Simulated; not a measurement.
# InAl2Se4, PBE: a self-consistent calculation at fixed positions

Program: an electronic-structure code (development build), plane waves with its own PAW datasets. The cell is a known structure type with other elements put in, then strained and with its atoms displaced. It was generated, and needn't be a real material.

## Input

Lengths are in Å, energies in eV and positions fractional. Keys for the starting density, mixing and convergence are left out.

```yaml
crystal:
  lattice:
    - [0.083119, 5.549231, 0.23236]
    - [5.994216, 0.083119, -0.048681]
    - [3.086879, 2.586052, -5.363042]
  atoms:
    - { symbol: In, position: [0.992999, 0.00635, 0.002915] }
    - { symbol: Al, position: [0.750331, 0.251855, 0.502233] }
    - { symbol: Se, position: [0.36604, 0.395653, 0.750877] }
    - { symbol: Se, position: [0.615021, 0.101671, 0.27429] }
    - { symbol: Se, position: [0.893126, 0.86043, 0.735244] }
    - { symbol: Se, position: [0.118151, 0.612095, 0.263283] }
    - { symbol: Al, position: [0.474528, 0.493949, 0.016499] }
kpoints:
  mp_grid: { grid: [4, 4, 4], shift: [0.0, 0.0, 0.0] }
magnetization:
  spin_polarized: false
scf:
  occupations: { method: fermi_dirac, width: 0.0176 }
  lower_state_search: "off"
hamiltonian:
  pseudopotentials: { kind: paw }
  xc: pbe
basis:
  ecutwfc: 420
```

## Result

- Free energy: -28552.5671 eV per cell, -4078.9382 eV per atom (its zero depends on the PAW datasets)
- Energy extrapolated to zero smearing: -28552.5649 eV per cell
- Valence electrons: 83
- k-points at the start of the run: 36
- Spin: not polarised

Electrons near each atom are the smooth valence density's integral over a sphere (radii in Å: In 1.40, Al 1.40, Se 1.40). The spheres may overlap, only waves up to 11 Å⁻¹ are summed, and the values aren't ionic charges.

| Atom | Electrons |
|---|---|
| In 1 | 11.69 |
| Al 2 | 2.10 |
| Se 3 | 15.11 |
| Se 4 | 15.17 |
| Se 5 | 15.09 |
| Se 6 | 15.20 |
| Al 7 | 2.13 |

Long-wave Fourier components of the smooth valence density, as its integral over the cell times exp(-iG·r), in electrons:

| h k l | d, Å | Re | Im |
|---|---|---|---|
| 0 0 1 | 5.440 | 6.08 | -0.14 |
| 0 1 1 | 5.290 | 5.76 | -2.07 |
| 0 1 0 | 5.207 | 7.24 | 0.83 |
| 1 0 0 | 5.109 | 10.2 | -0.15 |
| 1 0 1 | 4.772 | 9.73 | -1.03 |
| 1 1 1 | 4.127 | 9.36 | 1.38 |
| 1 -1 0 | 4.005 | 8.70 | 2.22 |
| 1 1 0 | 3.370 | 6.92 | 46.6 |
| 1 -1 -1 | 3.345 | 9.70 | -45.0 |
| 1 1 2 | 3.212 | 8.43 | -45.5 |
| 1 0 -1 | 3.158 | 5.87 | -2.62 |
| 0 1 2 | 3.129 | 11.4 | -3.47 |
| 1 -1 1 | 3.118 | 12.1 | 44.6 |
| 0 1 -1 | 3.077 | 6.96 | 1.78 |

This state isn't known to be the ground state.
